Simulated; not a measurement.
# MnTb2TeO6, r2SCAN: a self-consistent calculation at fixed positions

Program: an electronic-structure code (development build), plane waves with its own PAW datasets. The cell is a known structure type with other elements put in, then strained and with its atoms displaced. It was generated, and needn't be a real material.

## Input

Lengths are in Å, energies in eV and positions fractional. Keys for the starting density, mixing and convergence are left out.

```yaml
crystal:
  lattice:
    - [2.837771, 1.630404, 4.600677]
    - [-2.835636, 1.627189, 4.600507]
    - [-0.001717, -3.273381, 4.606173]
  atoms:
    - { symbol: Mn, position: [0.017109, 0.995221, 0.018606] }
    - { symbol: Tb, position: [0.236312, 0.262328, 0.278262] }
    - { symbol: Tb, position: [0.758963, 0.739567, 0.755937] }
    - { symbol: Te, position: [0.4791, 0.52954, 0.492765] }
    - { symbol: O, position: [0.783876, 0.697923, 0.253599] }
    - { symbol: O, position: [0.24494, 0.72071, 0.734118] }
    - { symbol: O, position: [0.76247, 0.229514, 0.739562] }
    - { symbol: O, position: [0.749465, 0.23437, 0.276515] }
    - { symbol: O, position: [0.276212, 0.249347, 0.715137] }
    - { symbol: O, position: [0.236423, 0.770167, 0.234039] }
kpoints:
  mp_grid: { grid: [4, 4, 4], shift: [0.5, 0.5, 0.5] }
magnetization:
  spin_polarized: false
scf:
  occupations: { method: fermi_dirac, width: 0.136 }
  lower_state_search: standard
hamiltonian:
  pseudopotentials: { kind: paw }
  xc: r2scan
basis:
  ecutwfc: 500
```

## Result

- Free energy: -34215.0631 eV per cell, -3421.5063 eV per atom (its zero depends on the PAW datasets)
- Valence electrons: 105
- Spin: not polarised

Electrons near each atom are the smooth valence density's integral over a sphere (radii in Å: Mn 1.40, Tb 1.40, Te 1.40, O 0.95). The spheres may overlap, only waves up to 11 Å⁻¹ are summed, and the values aren't ionic charges.

| Atom | Electrons |
|---|---|
| Mn 1 | 15.23 |
| Tb 2 | 16.68 |
| Tb 3 | 16.65 |
| Te 4 | 15.39 |
| O 5 | 5.77 |
| O 6 | 5.90 |
| O 7 | 5.67 |
| O 8 | 5.72 |
| O 9 | 5.77 |
| O 10 | 5.84 |

Long-wave Fourier components of the smooth valence density, as its integral over the cell times exp(-iG·r), in electrons:

| h k l | d, Å | Re | Im |
|---|---|---|---|
| 1 0 0 | 4.627 | 3.92 | -2.80 |
| 0 0 1 | 4.623 | -4.26 | -1.86 |
| 0 1 0 | 4.623 | -2.26 | 2.11 |
| 1 1 1 | 4.602 | -0.22 | -2.82 |
| 0 1 1 | 4.005 | 5.83 | 3.06 |
| 1 0 1 | 4.003 | 5.22 | -0.06 |
| 1 1 0 | 3.993 | 5.65 | 0.16 |
| 1 -1 0 | 2.837 | 31.2 | -0.10 |
| 1 0 -1 | 2.833 | 32.3 | 4.88 |
| 0 1 -1 | 2.830 | 32.2 | 3.35 |
| 1 1 2 | 2.825 | 31.6 | -8.01 |
| 2 1 1 | 2.823 | 31.5 | -2.36 |
| 1 2 1 | 2.822 | 32.4 | -9.20 |
| 1 -1 -1 | 2.419 | 0.74 | -3.15 |

This state isn't known to be the ground state.
